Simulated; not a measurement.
# Pd4Nb8, PBE: a self-consistent calculation at fixed positions

Program: an electronic-structure code (development build), plane waves with its own PAW datasets. The cell is disordered. It was generated, and needn't be a real material.

## Input

Lengths are in Å, energies in eV and positions fractional. Keys for the starting density, mixing and convergence are left out.

```yaml
crystal:
  lattice:
    - [6.150241, -0.693991, -0.070485]
    - [-0.483865, 5.182977, 0.658217]
    - [0.102561, 0.130818, 6.255767]
  atoms:
    - { symbol: Pd, position: [0.015036, 0.512818, 0.011717] }
    - { symbol: Pd, position: [0.638261, 0.323326, 0.015499] }
    - { symbol: Pd, position: [0.398107, 0.62233, 0.934253] }
    - { symbol: Pd, position: [0.074146, 0.679169, 0.338001] }
    - { symbol: Nb, position: [0.64412, 0.721625, 0.612502] }
    - { symbol: Nb, position: [0.144653, 0.39027, 0.674294] }
    - { symbol: Nb, position: [0.462382, 0.102147, 0.722341] }
    - { symbol: Nb, position: [0.460371, 0.926749, 0.27422] }
    - { symbol: Nb, position: [0.059473, 0.873809, 0.675875] }
    - { symbol: Nb, position: [0.722203, 0.353425, 0.399806] }
    - { symbol: Nb, position: [0.30711, 0.353829, 0.294549] }
    - { symbol: Nb, position: [0.895191, 0.042752, 0.188752] }
kpoints:
  mp_grid: { grid: [3, 4, 3], shift: [0.0, 0.5, 0.0] }
magnetization:
  spin_polarized: false
scf:
  occupations: { method: fermi_dirac }
  lower_state_search: "off"
hamiltonian:
  pseudopotentials: { kind: paw }
  xc: pbe
basis:
  ecutwfc: 420
```

## Result

- Free energy: -64299.2110 eV per cell, -5358.2676 eV per atom (its zero depends on the PAW datasets)
- Energy extrapolated to zero smearing: -64299.0332 eV per cell
- Valence electrons: 176
- k-points at the start of the run: 18
- Spin: not polarised

Electrons near each atom are the smooth valence density's integral over a sphere (radii in Å: Pd 1.40, Nb 1.40). The spheres may overlap, only waves up to 11 Å⁻¹ are summed, and the values aren't ionic charges.

| Atom | Electrons |
|---|---|
| Pd 1 | 18.16 |
| Pd 2 | 18.12 |
| Pd 3 | 18.05 |
| Pd 4 | 18.23 |
| Nb 5 | 11.76 |
| Nb 6 | 11.84 |
| Nb 7 | 11.80 |
| Nb 8 | 11.83 |
| Nb 9 | 11.77 |
| Nb 10 | 11.94 |
| Nb 11 | 11.89 |
| Nb 12 | 11.65 |

Long-wave Fourier components of the smooth valence density, as its integral over the cell times exp(-iG·r), in electrons:

| h k l | d, Å | Re | Im |
|---|---|---|---|
| 0 0 1 | 6.189 | 8.57 | -10.5 |
| 1 0 0 | 6.056 | -1.17 | -8.09 |
| 0 1 0 | 5.080 | -27.3 | 2.23 |
| 1 0 1 | 4.402 | -0.46 | -7.08 |
| 1 -1 0 | 4.360 | -24.0 | -4.45 |
| 1 0 -1 | 4.259 | -12.4 | 11.6 |
| 0 1 1 | 4.247 | -23.3 | -8.32 |
| 1 -1 -1 | 3.752 | -8.45 | -4.52 |
| 0 1 -1 | 3.669 | -13.2 | -9.18 |
| 1 1 0 | 3.548 | 3.92 | 20.0 |
| 1 -1 1 | 3.403 | -14.9 | 20.6 |
| 1 1 1 | 3.256 | 25.4 | -5.31 |
| 0 0 2 | 3.094 | -3.13 | 2.29 |
| 2 0 0 | 3.028 | 23.7 | -14.9 |

This state isn't known to be the ground state.
